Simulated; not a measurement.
# H6O4Li2, r2SCAN: a self-consistent calculation at fixed positions

Program: an electronic-structure code (development build), plane waves with its own PAW datasets. The cell is a crystal's, with a point defect. It was generated, and needn't be a real material.

## Input

Lengths are in Å, energies in eV and positions fractional. Keys for the starting density, mixing and convergence are left out.

```yaml
crystal:
  lattice:
    - [3.672597, 4.11092, 0.000342]
    - [3.67763, -4.115411, -0.002746]
    - [1.104726, -0.001793, -2.974293]
  atoms:
    - { symbol: H, position: [0.216801, 0.978338, 0.02259] }
    - { symbol: H, position: [0.022774, 0.782019, 0.992713] }
    - { symbol: H, position: [0.78632, 0.005499, 0.985634] }
    - { symbol: H, position: [0.997491, 0.225874, 0.97953] }
    - { symbol: O, position: [0.196883, 0.79577, 0.000883] }
    - { symbol: O, position: [0.787677, 0.191352, 0.008492] }
    - { symbol: Li, position: [0.351739, 0.640567, 0.489233] }
    - { symbol: Li, position: [0.663481, 0.35096, 0.503686] }
    - { symbol: O, position: [0.240037, 0.226243, 0.378662] }
    - { symbol: H, position: [0.753919, 0.768952, 0.644166] }
    - { symbol: O, position: [0.284721, 0.295407, 0.615474] }
    - { symbol: H, position: [0.698234, 0.72071, 0.423341] }
kpoints:
  mp_grid: { grid: [4, 4, 6], shift: [0.0, 0.0, 0.0] }
magnetization:
  spin_polarized: false
scf:
  occupations: { method: tetrahedron }
  lower_state_search: "off"
hamiltonian:
  pseudopotentials: { kind: paw }
  xc: r2scan
total_charge: 2
basis:
  ecutwfc: 500
```

## Result

- Free energy: -2778.0852 eV per cell, -231.5071 eV per atom (its zero depends on the PAW datasets)
- Valence electrons: 34
- k-points at the start of the run: 52
- Spin: not polarised

Electrons near each atom are the smooth valence density's integral over a sphere (radii in Å: H 0.66, O 0.95, Li 1.40). The spheres may overlap, only waves up to 11 Å⁻¹ are summed, and the values aren't ionic charges.

| Atom | Electrons |
|---|---|
| H 1 | 0.92 |
| H 2 | 1.06 |
| H 3 | 0.87 |
| H 4 | 0.74 |
| O 5 | 5.94 |
| O 6 | 5.79 |
| Li 7 | 3.23 |
| Li 8 | 3.07 |
| O 9 | 6.83 |
| H 10 | 0.61 |
| O 11 | 6.91 |
| H 12 | 0.68 |

Long-wave Fourier components of the smooth valence density, as its integral over the cell times exp(-iG·r), in electrons:

| h k l | d, Å | Re | Im |
|---|---|---|---|
| 0 1 0 | 5.284 | 1.73 | -8.53 |
| 1 0 0 | 5.279 | 1.28 | -8.62 |
| 1 -1 0 | 4.113 | 1.48 | 0.11 |
| 1 1 0 | 3.445 | 4.69 | 1.78 |
| 0 0 1 | 2.974 | -0.04 | -0.16 |
| 0 1 1 | 2.951 | 6.33 | 3.78 |
| 1 0 1 | 2.949 | 5.94 | 4.15 |
| 1 1 1 | 2.781 | 9.60 | 0.10 |
| 0 2 0 | 2.642 | -15.4 | 0.43 |
| 2 0 0 | 2.640 | -16.5 | 0.15 |
| 1 -2 0 | 2.549 | -4.47 | 6.07 |
| 2 -1 0 | 2.547 | -4.76 | -7.16 |
| 1 -1 -1 | 2.411 | -10.6 | -0.49 |
| 1 -1 1 | 2.409 | -11.2 | 0.03 |

This state isn't known to be the ground state.
